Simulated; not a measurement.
# O2P4Ba4Mn4, a composed functional: a self-consistent calculation at fixed positions

Program: an electronic-structure code (development build), plane waves with its own PAW datasets. The cell is a known structure type with other elements put in, then strained and with its atoms displaced. It was generated, and needn't be a real material.

## Input

Lengths are in Å, energies in eV and positions fractional. Keys for the starting density, mixing and convergence are left out.

```yaml
crystal:
  lattice:
    - [4.370044, -0.104807, 0.09409]
    - [-2.275788, 4.087978, -0.027828]
    - [0.400333, 0.094413, 19.385812]
  atoms:
    - { symbol: O, position: [0.338581, 0.669639, 0.750419] }
    - { symbol: O, position: [0.671994, 0.332105, 0.250216] }
    - { symbol: P, position: [0.345033, 0.670606, 0.386361] }
    - { symbol: P, position: [0.670242, 0.348201, 0.887209] }
    - { symbol: P, position: [0.340209, 0.660496, 0.113794] }
    - { symbol: P, position: [0.6678, 0.346013, 0.610902] }
    - { symbol: Ba, position: [0.000438, 0.008239, 0.249465] }
    - { symbol: Ba, position: [0.985207, 0.986358, 0.749348] }
    - { symbol: Ba, position: [0.998828, 0.001857, 0.999431] }
    - { symbol: Ba, position: [0.004971, 0.009861, 0.501088] }
    - { symbol: Mn, position: [0.324387, 0.666074, 0.649116] }
    - { symbol: Mn, position: [0.65998, 0.333157, 0.146573] }
    - { symbol: Mn, position: [0.342171, 0.668781, 0.850192] }
    - { symbol: Mn, position: [0.67778, 0.346774, 0.350044] }
kpoints:
  mp_grid: { grid: [5, 5, 1], shift: [0.0, 0.0, 0.5] }
magnetization:
  spin_polarized: false
scf:
  occupations: { method: cold, width: 0.0905 }
  lower_state_search: "off"
hamiltonian:
  pseudopotentials: { kind: paw }
  xc: { exchange: r2scan, correlation: pbesol }
basis:
  ecutwfc: 500
```

## Result

- Free energy: -43717.3666 eV per cell, -3122.6690 eV per atom (its zero depends on the PAW datasets)
- Energy extrapolated to zero smearing: -43717.3655 eV per cell
- Valence electrons: 132
- k-points at the start of the run: 13
- Spin: not polarised

Electrons near each atom are the smooth valence density's integral over a sphere (radii in Å: O 0.95, P 1.39, Ba 1.40, Mn 1.40). The spheres may overlap, only waves up to 11 Å⁻¹ are summed, and the values aren't ionic charges.

| Atom | Electrons |
|---|---|
| O 1 | 5.75 |
| O 2 | 5.74 |
| P 3 | 4.34 |
| P 4 | 4.36 |
| P 5 | 4.37 |
| P 6 | 4.36 |
| Ba 7 | 7.44 |
| Ba 8 | 7.45 |
| Ba 9 | 7.34 |
| Ba 10 | 7.34 |
| Mn 11 | 14.24 |
| Mn 12 | 14.20 |
| Mn 13 | 14.30 |
| Mn 14 | 14.28 |

Long-wave Fourier components of the smooth valence density, as its integral over the cell times exp(-iG·r), in electrons:

| h k l | d, Å | Re | Im |
|---|---|---|---|
| 0 0 1 | 19.372 | 0.16 | 0.14 |
| 0 0 2 | 9.686 | -26.0 | -0.35 |
| 0 0 3 | 6.457 | 0.09 | -0.18 |
| 0 0 4 | 4.843 | -19.7 | -1.22 |
| 0 1 0 | 4.032 | -15.3 | 0.72 |
| 0 1 1 | 3.956 | -35.8 | 0.38 |
| 0 1 -1 | 3.939 | 36.5 | -0.85 |
| 1 -1 0 | 3.915 | -13.3 | 0.32 |
| 0 0 5 | 3.874 | -0.89 | 0.49 |
| 1 -1 1 | 3.862 | -34.2 | -0.16 |
| 1 -1 -1 | 3.813 | 35.5 | 0.22 |
| 1 0 0 | 3.765 | -14.4 | 0.95 |
| 0 1 2 | 3.737 | 10.2 | -1.63 |
| 1 0 1 | 3.725 | 33.4 | -0.03 |

This state isn't known to be the ground state.
